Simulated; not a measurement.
# H2Sc, a composed functional: a self-consistent calculation at fixed positions

Program: an electronic-structure code (development build), plane waves with its own PAW datasets. The cell is a known structure type with other elements put in, then strained and with its atoms displaced. It was generated, and needn't be a real material.

## Input

Lengths are in Å, energies in eV and positions fractional. Keys for the starting density, mixing and convergence are left out.

```yaml
crystal:
  lattice:
    - [-1.704882, 1.724581, 2.159656]
    - [1.709638, -1.710409, 2.152147]
    - [1.725087, 1.730614, -2.148353]
  atoms:
    - { symbol: H, position: [0.751503, 0.270564, 0.499449] }
    - { symbol: H, position: [0.24382, 0.717312, 0.476345] }
    - { symbol: Sc, position: [0.020496, 0.019999, 0.992773] }
kpoints:
  mp_grid: { grid: [7, 7, 7], shift: [0.0, 0.5, 0.5] }
magnetization:
  spin_polarized: false
scf:
  occupations: { method: fermi_dirac }
  lower_state_search: "off"
hamiltonian:
  pseudopotentials: { kind: paw }
  xc: { exchange: { b88: 0.55, rpw86: 0.45 }, correlation: lyp }
basis:
  ecutwfc: 420
```

## Result

- Free energy: -2182.2140 eV per cell, -727.4047 eV per atom (its zero depends on the PAW datasets)
- Energy extrapolated to zero smearing: -2182.2018 eV per cell
- Valence electrons: 13
- k-points at the start of the run: 172
- Spin: not polarised

Electrons near each atom are the smooth valence density's integral over a sphere (radii in Å: H 0.66, Sc 1.40). The spheres may overlap, only waves up to 11 Å⁻¹ are summed, and the values aren't ionic charges.

| Atom | Electrons |
|---|---|
| H 1 | 0.76 |
| H 2 | 0.76 |
| Sc 3 | 9.77 |

Long-wave Fourier components of the smooth valence density, as its integral over the cell times exp(-iG·r), in electrons:

| h k l | d, Å | Re | Im |
|---|---|---|---|
| 1 0 0 | 2.705 | 5.76 | -0.74 |
| 0 1 0 | 2.689 | 5.46 | -0.72 |
| 0 1 -1 | 2.688 | 5.79 | -0.98 |
| 1 0 -1 | 2.684 | 5.72 | -1.00 |
| 0 0 1 | 2.450 | 3.94 | 0.14 |
| 1 -1 0 | 2.422 | 3.90 | 0.02 |
| 1 1 -1 | 2.156 | 3.20 | -1.33 |
| 1 -1 1 | 1.728 | 4.08 | 0.18 |
| 1 -1 -1 | 1.717 | 4.00 | -0.24 |
| 1 1 0 | 1.623 | 3.51 | -0.68 |
| 1 1 -2 | 1.614 | 3.40 | -1.04 |
| 2 0 -1 | 1.613 | 3.44 | -0.88 |
| 0 2 -1 | 1.608 | 3.39 | -0.82 |
| 1 0 1 | 1.462 | 2.19 | -0.19 |

This state isn't known to be the ground state.
